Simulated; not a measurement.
# V2N2GdSc5, a composed functional: a self-consistent calculation at fixed positions

Program: an electronic-structure code (development build), plane waves with its own PAW datasets. The cell is a crystal's, with a point defect. It was generated, and needn't be a real material.

## Input

Lengths are in Å, energies in eV and positions fractional. Keys for the starting density, mixing and convergence are left out.

```yaml
crystal:
  lattice:
    - [4.447209, 0.001379, -4.442064]
    - [0.000604, 4.426432, -0.000776]
    - [4.421507, -0.000172, 4.416362]
  atoms:
    - { symbol: V, position: [0.006373, 0.992144, 0.012499] }
    - { symbol: V, position: [0.501123, 0.970909, 0.493786] }
    - { symbol: "N", position: [0.020771, 0.504184, 0.479245] }
    - { symbol: "N", position: [0.523749, 0.529793, 0.010233] }
    - { symbol: Gd, position: [0.287735, 0.494654, 0.251054] }
    - { symbol: Sc, position: [0.749022, 0.543119, 0.736665] }
    - { symbol: Sc, position: [0.262269, 0.481612, 0.771131] }
    - { symbol: Sc, position: [0.770202, 0.51482, 0.222708] }
    - { symbol: Sc, position: [0.981899, 0.013164, 0.481904] }
    - { symbol: Sc, position: [0.527762, 0.028155, 0.010993] }
kpoints:
  mp_grid: { grid: [3, 4, 3], shift: [0.0, 0.5, 0.5] }
magnetization:
  spin_polarized: false
scf:
  occupations: { method: fermi_dirac }
  lower_state_search: "off"
hamiltonian:
  pseudopotentials: { kind: paw }
  xc:
    exchange: { pbe: { weight: 1.0, kappa: 0.823, mu: 0.1043 } }
    correlation: pbe
basis:
  ecutwfc: 420
```

## Result

- Free energy: -26200.1771 eV per cell, -2620.0177 eV per atom (its zero depends on the PAW datasets)
- Energy extrapolated to zero smearing: -26199.6679 eV per cell
- Valence electrons: 109
- k-points at the start of the run: 18
- Spin: not polarised

Electrons near each atom are the smooth valence density's integral over a sphere (radii in Å: V 1.40, N 1.02, Gd 1.40, Sc 1.40). The spheres may overlap, only waves up to 11 Å⁻¹ are summed, and the values aren't ionic charges.

| Atom | Electrons |
|---|---|
| V 1 | 11.88 |
| V 2 | 11.89 |
| N 3 | 4.86 |
| N 4 | 5.03 |
| Gd 5 | 16.32 |
| Sc 6 | 9.70 |
| Sc 7 | 9.65 |
| Sc 8 | 9.94 |
| Sc 9 | 9.73 |
| Sc 10 | 9.81 |

Long-wave Fourier components of the smooth valence density, as its integral over the cell times exp(-iG·r), in electrons:

| h k l | d, Å | Re | Im |
|---|---|---|---|
| 1 0 0 | 6.286 | -3.18 | -3.30 |
| 0 0 1 | 6.249 | 2.03 | -10.1 |
| 1 0 1 | 4.434 | -8.89 | 1.33 |
| 1 0 -1 | 4.429 | 1.41 | 0.45 |
| 0 1 0 | 4.426 | -9.49 | 2.77 |
| 1 1 0 | 3.620 | -0.95 | 5.54 |
| 1 -1 0 | 3.618 | 6.43 | 7.48 |
| 0 1 -1 | 3.612 | -0.56 | -4.98 |
| 0 1 1 | 3.612 | -2.27 | 2.01 |
| 2 0 0 | 3.143 | 7.31 | 4.02 |
| 1 1 1 | 3.133 | 15.3 | -1.05 |
| 1 -1 1 | 3.132 | 15.1 | -3.82 |
| 1 1 -1 | 3.131 | 6.59 | 5.30 |
| 1 -1 -1 | 3.130 | 6.73 | -3.64 |

This state isn't known to be the ground state.
